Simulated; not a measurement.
# Bi2Cs4Se4, r2SCAN: a self-consistent calculation at fixed positions

Program: an electronic-structure code (development build), plane waves with its own PAW datasets. The cell is a known structure type with other elements put in, then strained and with its atoms displaced. It was generated, and needn't be a real material.

## Input

Lengths are in Å, energies in eV and positions fractional. Keys for the starting density, mixing and convergence are left out.

```yaml
crystal:
  lattice:
    - [8.13945, 0.067931, -0.011448]
    - [0.085736, 10.407844, 0.075372]
    - [-0.006589, 0.034374, 4.673952]
  atoms:
    - { symbol: Bi, position: [0.494879, 0.494707, 0.987648] }
    - { symbol: Bi, position: [0.016772, 0.999715, 0.01377] }
    - { symbol: Cs, position: [0.403627, 0.826982, 0.493173] }
    - { symbol: Cs, position: [0.606637, 0.160028, 0.496901] }
    - { symbol: Cs, position: [0.90551, 0.653802, 0.515775] }
    - { symbol: Cs, position: [0.142649, 0.340637, 0.50522] }
    - { symbol: Se, position: [0.242339, 0.605437, 0.977588] }
    - { symbol: Se, position: [0.7956, 0.420401, 0.05638] }
    - { symbol: Se, position: [0.735842, 0.90683, 0.029495] }
    - { symbol: Se, position: [0.272112, 0.088325, 0.035248] }
kpoints:
  mp_grid: { grid: [3, 2, 4], shift: [0.5, 0.0, 0.5] }
magnetization:
  spin_polarized: false
scf:
  occupations: { method: methfessel_paxton, width: 0.2275 }
  lower_state_search: "off"
hamiltonian:
  pseudopotentials: { kind: paw }
  xc: r2scan
basis:
  ecutwfc: 500
```

## Result

- Free energy: -69482.7128 eV per cell, -6948.2713 eV per atom (its zero depends on the PAW datasets)
- Energy extrapolated to zero smearing: -69482.7098 eV per cell
- Valence electrons: 130
- k-points at the start of the run: 12
- Spin: not polarised

Electrons near each atom are the smooth valence density's integral over a sphere (radii in Å: Bi 1.40, Cs 1.40, Se 1.40). The spheres may overlap, only waves up to 11 Å⁻¹ are summed, and the values aren't ionic charges.

| Atom | Electrons |
|---|---|
| Bi 1 | 12.96 |
| Bi 2 | 13.01 |
| Cs 3 | 6.70 |
| Cs 4 | 6.70 |
| Cs 5 | 6.71 |
| Cs 6 | 6.70 |
| Se 7 | 15.21 |
| Se 8 | 15.03 |
| Se 9 | 15.07 |
| Se 10 | 15.25 |

Long-wave Fourier components of the smooth valence density, as its integral over the cell times exp(-iG·r), in electrons:

| h k l | d, Å | Re | Im |
|---|---|---|---|
| 0 1 0 | 10.406 | -0.61 | 2.24 |
| 1 0 0 | 8.139 | 0.35 | -3.54 |
| 1 1 0 | 6.463 | 6.76 | -0.81 |
| 1 -1 0 | 6.360 | 7.90 | -0.65 |
| 0 2 0 | 5.203 | 35.7 | -1.08 |
| 0 0 1 | 4.674 | 53.0 | -7.98 |
| 1 2 0 | 4.417 | -33.9 | 3.95 |
| 1 -2 0 | 4.351 | 38.1 | 1.05 |
| 0 1 1 | 4.287 | -2.54 | -2.13 |
| 0 1 -1 | 4.240 | 4.72 | 6.17 |
| 2 0 0 | 4.069 | -25.1 | 5.20 |
| 1 0 -1 | 4.058 | -3.56 | -0.07 |
| 1 0 1 | 4.048 | 7.19 | -3.04 |
| 2 1 0 | 3.811 | -8.01 | -7.78 |

This state isn't known to be the ground state.
